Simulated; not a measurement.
# In4Sr2As4C, a composed functional: a self-consistent calculation at fixed positions

Program: an electronic-structure code (development build), plane waves with its own PAW datasets. The cell is a crystal's, with a point defect. It was generated, and needn't be a real material.

## Input

Lengths are in Å, energies in eV and positions fractional. Keys for the starting density, mixing and convergence are left out.

```yaml
crystal:
  lattice:
    - [2.207381, 3.777364, -0.068687]
    - [-2.175483, 3.758947, 0.029048]
    - [-0.419207, -0.098162, 18.35707]
  atoms:
    - { symbol: In, position: [0.32851, 0.338016, 0.182217] }
    - { symbol: In, position: [0.641651, 0.673719, 0.676783] }
    - { symbol: In, position: [0.331154, 0.3391, 0.330858] }
    - { symbol: In, position: [0.755315, 0.66698, 0.822661] }
    - { symbol: Sr, position: [0.055361, 0.995267, 0.985936] }
    - { symbol: Sr, position: [0.986683, 0.004948, 0.492518] }
    - { symbol: As, position: [0.304214, 0.313136, 0.62014] }
    - { symbol: As, position: [0.633112, 0.704861, 0.101876] }
    - { symbol: As, position: [0.386523, 0.270752, 0.910758] }
    - { symbol: As, position: [0.621389, 0.703792, 0.387179] }
    - { symbol: C, position: [0.79412, 0.58038, 0.270635] }
kpoints:
  mp_grid: { grid: [5, 5, 1], shift: [0.0, 0.5, 0.5] }
magnetization:
  spin_polarized: false
scf:
  occupations: { method: fermi_dirac }
  lower_state_search: "off"
hamiltonian:
  pseudopotentials: { kind: paw }
  xc: { exchange: r2scan, correlation: pbesol }
basis:
  ecutwfc: 500
```

## Result

- Free energy: -49341.2440 eV per cell, -4485.5676 eV per atom (its zero depends on the PAW datasets)
- Energy extrapolated to zero smearing: -49341.2217 eV per cell
- Valence electrons: 136
- k-points at the start of the run: 13
- Spin: not polarised

Electrons near each atom are the smooth valence density's integral over a sphere (radii in Å: In 1.40, Sr 1.40, As 1.40, C 1.06). The spheres may overlap, only waves up to 11 Å⁻¹ are summed, and the values aren't ionic charges.

| Atom | Electrons |
|---|---|
| In 1 | 11.24 |
| In 2 | 11.43 |
| In 3 | 11.52 |
| In 4 | 11.32 |
| Sr 5 | 8.12 |
| Sr 6 | 7.98 |
| As 7 | 14.12 |
| As 8 | 13.99 |
| As 9 | 14.17 |
| As 10 | 14.26 |
| C 11 | 3.31 |

Long-wave Fourier components of the smooth valence density, as its integral over the cell times exp(-iG·r), in electrons:

| h k l | d, Å | Re | Im |
|---|---|---|---|
| 0 0 1 | 18.342 | 0.94 | -3.89 |
| 0 0 2 | 9.171 | -1.67 | 3.50 |
| 0 0 3 | 6.114 | 11.3 | 3.32 |
| 0 0 4 | 4.586 | -37.7 | 8.14 |
| 1 0 0 | 3.800 | -30.8 | -0.44 |
| 0 1 0 | 3.773 | -21.4 | 1.83 |
| 1 1 0 | 3.768 | -37.2 | -3.07 |
| 1 0 -1 | 3.754 | 1.50 | -4.02 |
| 0 1 1 | 3.721 | 3.55 | 2.65 |
| 1 1 -1 | 3.698 | -1.74 | 4.29 |
| 1 0 1 | 3.688 | -5.27 | 5.86 |
| 1 1 1 | 3.683 | -1.49 | -0.83 |
| 0 1 -1 | 3.671 | 1.42 | -4.28 |
| 0 0 5 | 3.668 | -1.98 | 1.27 |

This state isn't known to be the ground state.
